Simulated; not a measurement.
# FeCl4, a composed functional: a self-consistent calculation at fixed positions

Program: an electronic-structure code (development build), plane waves with its own PAW datasets. The system is an isolated atom, molecule or cluster in a periodic box.

## Input

Lengths are in Å, energies in eV and positions fractional. Keys for the starting density, mixing and convergence are left out.

```yaml
crystal:
  lattice:
    - [11.742586, 0.0, 0.0]
    - [0.0, 11.742586, 0.0]
    - [0.0, 0.0, 11.742586]
  atoms:
    - { symbol: Fe, position: [0.5, 0.5, 0.5], spin: 4 }
    - { symbol: Cl, position: [0.614406514, 0.614406514, 0.614406514] }
    - { symbol: Cl, position: [0.614406514, 0.385593486, 0.385593486] }
    - { symbol: Cl, position: [0.385593486, 0.614406514, 0.385593486] }
    - { symbol: Cl, position: [0.385593486, 0.385593486, 0.614406514] }
kpoints:
  mp_grid: { grid: [1, 1, 1], shift: [0.0, 0.0, 0.0] }
magnetization:
  spin_polarized: true
scf:
  occupations: { method: fermi_dirac, width: 0.0213 }
hamiltonian:
  pseudopotentials: { kind: paw }
  xc: { exchange: rpw86, correlation: pbe }
basis:
  ecutwfc: 420
```

## Result

- Free energy: -8887.8945 eV per cell, -1777.5789 eV per atom (its zero depends on the PAW datasets)
- Energy extrapolated to zero smearing: -8887.8741 eV per cell
- Valence electrons: 44
- k-points at the start of the run: 1
- Spin: collinear
- Total spin moment of the cell: about 4.0 μB

Electrons near each atom are the smooth valence density's integral over a sphere (radii in Å: Fe 1.40, Cl 1.28). The spheres may overlap, only waves up to 11 Å⁻¹ are summed, and the values aren't ionic charges. The spin moments are the program's own, from other spheres that don't overlap.

| Atom | Electrons | Spin moment, μB |
|---|---|---|
| Fe 1 | 15.12 | 3.28 |
| Cl 2 | 6.05 | 0.10 |
| Cl 3 | 6.05 | 0.10 |
| Cl 4 | 6.05 | 0.10 |
| Cl 5 | 6.05 | 0.10 |

Long-wave Fourier components of the smooth valence density, as its integral over the cell times exp(-iG·r), in electrons:

| h k l | d, Å | Re | Im |
|---|---|---|---|
| 0 0 1 | 11.743 | -35.6 | 0.00 |
| 0 1 0 | 11.743 | -35.6 | 0.00 |
| 1 0 0 | 11.743 | -35.6 | 0.00 |
| 0 1 1 | 8.303 | 29.4 | 0.00 |
| 0 1 -1 | 8.303 | 29.4 | 0.00 |
| 1 0 1 | 8.303 | 29.4 | 0.00 |
| 1 0 -1 | 8.303 | 29.4 | 0.00 |
| 1 1 0 | 8.303 | 29.4 | 0.00 |
| 1 -1 0 | 8.303 | 29.4 | 0.00 |
| 1 1 1 | 6.780 | -24.9 | -6.92 |
| 1 1 -1 | 6.780 | -24.9 | 6.92 |
| 1 -1 1 | 6.780 | -24.9 | 6.92 |
| 1 -1 -1 | 6.780 | -24.9 | -6.92 |
| 0 0 2 | 5.871 | 17.3 | 0.00 |

This state isn't known to be the ground state.
